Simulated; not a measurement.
# RuCl4, PBE: a self-consistent calculation at fixed positions

Program: an electronic-structure code (development build), plane waves with its own PAW datasets. The system is an isolated atom, molecule or cluster in a periodic box.

## Input

Lengths are in Å, energies in eV and positions fractional. Keys for the starting density, mixing and convergence are left out.

```yaml
crystal:
  lattice:
    - [14.29742, 0.0, 0.0]
    - [0.0, 13.946891, 0.0]
    - [0.0, 0.0, 13.826616]
  atoms:
    - { symbol: Ru, position: [0.512538598, 0.530390928, 0.545417183], spin: 2 }
    - { symbol: Cl, position: [0.53072995, 0.511480903, 0.381216411] }
    - { symbol: Cl, position: [0.368663231, 0.604360092, 0.578166966] }
    - { symbol: Cl, position: [0.631336769, 0.62207111, 0.613515427] }
    - { symbol: Cl, position: [0.511558947, 0.37792889, 0.618783589] }
kpoints:
  mp_grid: { grid: [1, 1, 1], shift: [0.0, 0.0, 0.0] }
magnetization:
  spin_polarized: true
scf:
  occupations: { method: fermi_dirac }
hamiltonian:
  pseudopotentials: { kind: paw }
  xc: pbe
basis:
  ecutwfc: 420
```

## Result

- Free energy: -10197.5893 eV per cell, -2039.5179 eV per atom (its zero depends on the PAW datasets)
- Energy extrapolated to zero smearing: -10197.5450 eV per cell
- Valence electrons: 44
- k-points at the start of the run: 1
- Spin: collinear, with every site's spin moment under 0.01 μB

Electrons near each atom are the smooth valence density's integral over a sphere (radii in Å: Ru 1.40, Cl 1.28). The spheres may overlap, only waves up to 11 Å⁻¹ are summed, and the values aren't ionic charges.

| Atom | Electrons |
|---|---|
| Ru 1 | 14.83 |
| Cl 2 | 6.11 |
| Cl 3 | 6.09 |
| Cl 4 | 6.10 |
| Cl 5 | 6.09 |

Long-wave Fourier components of the smooth valence density, as its integral over the cell times exp(-iG·r), in electrons:

| h k l | d, Å | Re | Im |
|---|---|---|---|
| 1 0 0 | 14.297 | -38.1 | 3.00 |
| 0 1 0 | 13.947 | -37.1 | 7.55 |
| 0 0 1 | 13.827 | -35.9 | 12.0 |
| 1 1 0 | 9.984 | 32.2 | -6.98 |
| 1 -1 0 | 9.984 | 33.0 | 2.18 |
| 1 0 1 | 9.939 | 30.5 | -11.1 |
| 1 0 -1 | 9.939 | 31.9 | 7.52 |
| 0 1 1 | 9.819 | 28.3 | -15.2 |
| 0 1 -1 | 9.819 | 32.8 | 1.78 |
| 1 1 1 | 8.094 | -26.1 | 11.8 |
| 1 1 -1 | 8.094 | -27.9 | -0.18 |
| 1 -1 1 | 8.094 | -27.5 | 4.28 |
| 1 -1 -1 | 8.094 | -26.4 | -9.96 |
| 2 0 0 | 7.149 | 24.9 | -5.43 |

This state isn't known to be the ground state.
